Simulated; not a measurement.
# In3As4Ca2, a composed functional: a self-consistent calculation at fixed positions

Program: an electronic-structure code (development build), plane waves with its own PAW datasets. The cell is a crystal's, with a point defect. It was generated, and needn't be a real material.

## Input

Lengths are in Å, energies in eV and positions fractional. Keys for the starting density, mixing and convergence are left out.

```yaml
crystal:
  lattice:
    - [4.146341, 0.010562, -0.008102]
    - [-2.064024, 3.582271, 0.014786]
    - [-0.03462, 0.05297, 17.702149]
  atoms:
    - { symbol: In, position: [0.317712, 0.721438, 0.181997] }
    - { symbol: In, position: [0.599713, 0.316545, 0.673019] }
    - { symbol: In, position: [0.273078, 0.617477, 0.319959] }
    - { symbol: As, position: [0.374376, 0.750031, 0.61622] }
    - { symbol: As, position: [0.672515, 0.338616, 0.102541] }
    - { symbol: As, position: [0.392502, 0.720379, 0.906731] }
    - { symbol: As, position: [0.760006, 0.351795, 0.410927] }
    - { symbol: Ca, position: [0.021951, 0.08042, 0.008415] }
    - { symbol: Ca, position: [0.965457, 0.973562, 0.513617] }
kpoints:
  mp_grid: { grid: [5, 5, 1], shift: [0.5, 0.0, 0.5] }
magnetization:
  spin_polarized: false
scf:
  occupations: { method: cold, width: 0.0391 }
  lower_state_search: "off"
hamiltonian:
  pseudopotentials: { kind: paw }
  xc: { exchange: rpw86, correlation: lda }
basis:
  ecutwfc: 420
```

## Result

- Free energy: -40523.2676 eV per cell, -4502.5853 eV per atom (its zero depends on the PAW datasets)
- Energy extrapolated to zero smearing: -40523.2670 eV per cell
- Valence electrons: 119
- k-points at the start of the run: 13
- Spin: not polarised

Electrons near each atom are the smooth valence density's integral over a sphere (radii in Å: In 1.40, As 1.40, Ca 1.40). The spheres may overlap, only waves up to 11 Å⁻¹ are summed, and the values aren't ionic charges.

| Atom | Electrons |
|---|---|
| In 1 | 11.60 |
| In 2 | 11.62 |
| In 3 | 11.60 |
| As 4 | 14.43 |
| As 5 | 14.22 |
| As 6 | 13.77 |
| As 7 | 14.22 |
| Ca 8 | 8.53 |
| Ca 9 | 8.53 |

Long-wave Fourier components of the smooth valence density, as its integral over the cell times exp(-iG·r), in electrons:

| h k l | d, Å | Re | Im |
|---|---|---|---|
| 0 0 1 | 17.702 | -5.41 | -10.2 |
| 0 0 2 | 8.851 | 12.9 | -13.9 |
| 0 0 3 | 5.901 | 13.0 | 3.39 |
| 0 0 4 | 4.426 | -31.4 | 14.4 |
| 1 0 0 | 3.598 | -20.6 | -4.60 |
| 0 1 0 | 3.587 | -14.4 | 8.14 |
| 1 -1 0 | 3.582 | -29.9 | 8.33 |
| 0 0 5 | 3.540 | -6.42 | -1.90 |
| 1 0 -1 | 3.526 | -5.43 | 3.13 |
| 1 0 1 | 3.526 | -2.19 | -14.5 |
| 0 1 1 | 3.520 | -2.24 | 11.5 |
| 1 -1 -1 | 3.515 | 5.89 | -4.98 |
| 0 1 -1 | 3.512 | 6.58 | -9.04 |
| 1 -1 1 | 3.506 | 3.24 | 14.2 |

This state isn't known to be the ground state.
